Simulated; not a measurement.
# S8Dy4Cu4, PBE: a self-consistent calculation at fixed positions

Program: an electronic-structure code (development build), plane waves with its own PAW datasets. The cell is strained, with displaced atoms. It was generated, and needn't be a real material.

## Input

Lengths are in Å, energies in eV and positions fractional. Keys for the starting density, mixing and convergence are left out.

```yaml
crystal:
  lattice:
    - [12.832339, -0.203263, 0.231829]
    - [-0.060253, 4.09087, -0.007582]
    - [0.108347, -0.011955, 6.053839]
  atoms:
    - { symbol: S, position: [0.292229, 0.27223, 0.225301] }
    - { symbol: S, position: [0.194676, 0.742779, 0.730012] }
    - { symbol: S, position: [0.792685, 0.262615, 0.261665] }
    - { symbol: S, position: [0.708645, 0.784964, 0.762438] }
    - { symbol: S, position: [0.465921, 0.261163, 0.778284] }
    - { symbol: S, position: [0.027108, 0.739405, 0.27529] }
    - { symbol: S, position: [0.958206, 0.229322, 0.74004] }
    - { symbol: S, position: [0.537901, 0.73438, 0.245437] }
    - { symbol: Dy, position: [0.131174, 0.244101, 0.513547] }
    - { symbol: Dy, position: [0.361831, 0.77118, 0.009788] }
    - { symbol: Dy, position: [0.646485, 0.23579, 0.025788] }
    - { symbol: Dy, position: [0.858468, 0.747356, 0.502808] }
    - { symbol: Cu, position: [0.442075, 0.261284, 0.374247] }
    - { symbol: Cu, position: [0.048956, 0.755455, 0.87335] }
    - { symbol: Cu, position: [0.954166, 0.264421, 0.118407] }
    - { symbol: Cu, position: [0.552563, 0.761793, 0.620426] }
kpoints:
  mp_grid: { grid: [2, 5, 3], shift: [0.0, 0.5, 0.5] }
magnetization:
  spin_polarized: false
scf:
  occupations: { method: fermi_dirac }
  lower_state_search: "off"
hamiltonian:
  pseudopotentials: { kind: paw }
  xc: pbe
basis:
  ecutwfc: 420
```

## Result

- Free energy: -76143.1834 eV per cell, -4758.9490 eV per atom (its zero depends on the PAW datasets)
- Energy extrapolated to zero smearing: -76141.7321 eV per cell
- Valence electrons: 204
- k-points at the start of the run: 16
- Spin: not polarised

Electrons near each atom are the smooth valence density's integral over a sphere (radii in Å: S 1.32, Dy 1.40, Cu 1.40). The spheres may overlap, only waves up to 11 Å⁻¹ are summed, and the values aren't ionic charges.

| Atom | Electrons |
|---|---|
| S 1 | 5.60 |
| S 2 | 5.68 |
| S 3 | 5.60 |
| S 4 | 5.57 |
| S 5 | 5.41 |
| S 6 | 5.49 |
| S 7 | 5.50 |
| S 8 | 5.48 |
| Dy 9 | 18.05 |
| Dy 10 | 17.98 |
| Dy 11 | 18.05 |
| Dy 12 | 18.08 |
| Cu 13 | 18.64 |
| Cu 14 | 18.84 |
| Cu 15 | 18.72 |
| Cu 16 | 18.65 |

Long-wave Fourier components of the smooth valence density, as its integral over the cell times exp(-iG·r), in electrons:

| h k l | d, Å | Re | Im |
|---|---|---|---|
| 1 0 0 | 12.822 | 2.20 | 1.32 |
| 2 0 0 | 6.411 | 45.1 | 0.42 |
| 0 0 1 | 6.051 | -0.04 | -1.84 |
| 1 0 1 | 5.550 | 2.37 | 4.30 |
| 1 0 -1 | 5.398 | 0.48 | -5.02 |
| 2 0 1 | 4.481 | 28.4 | 2.28 |
| 2 0 -1 | 4.324 | -30.2 | -0.19 |
| 3 0 0 | 4.274 | 5.15 | -5.91 |
| 0 1 0 | 4.089 | 2.24 | -0.06 |
| 1 -1 0 | 3.931 | -1.16 | 1.53 |
| 1 1 0 | 3.862 | -3.15 | -0.52 |
| 3 0 1 | 3.551 | 73.6 | -5.61 |
| 2 -1 0 | 3.496 | 3.19 | -3.44 |
| 3 0 -1 | 3.433 | 72.2 | 6.38 |

This state isn't known to be the ground state.
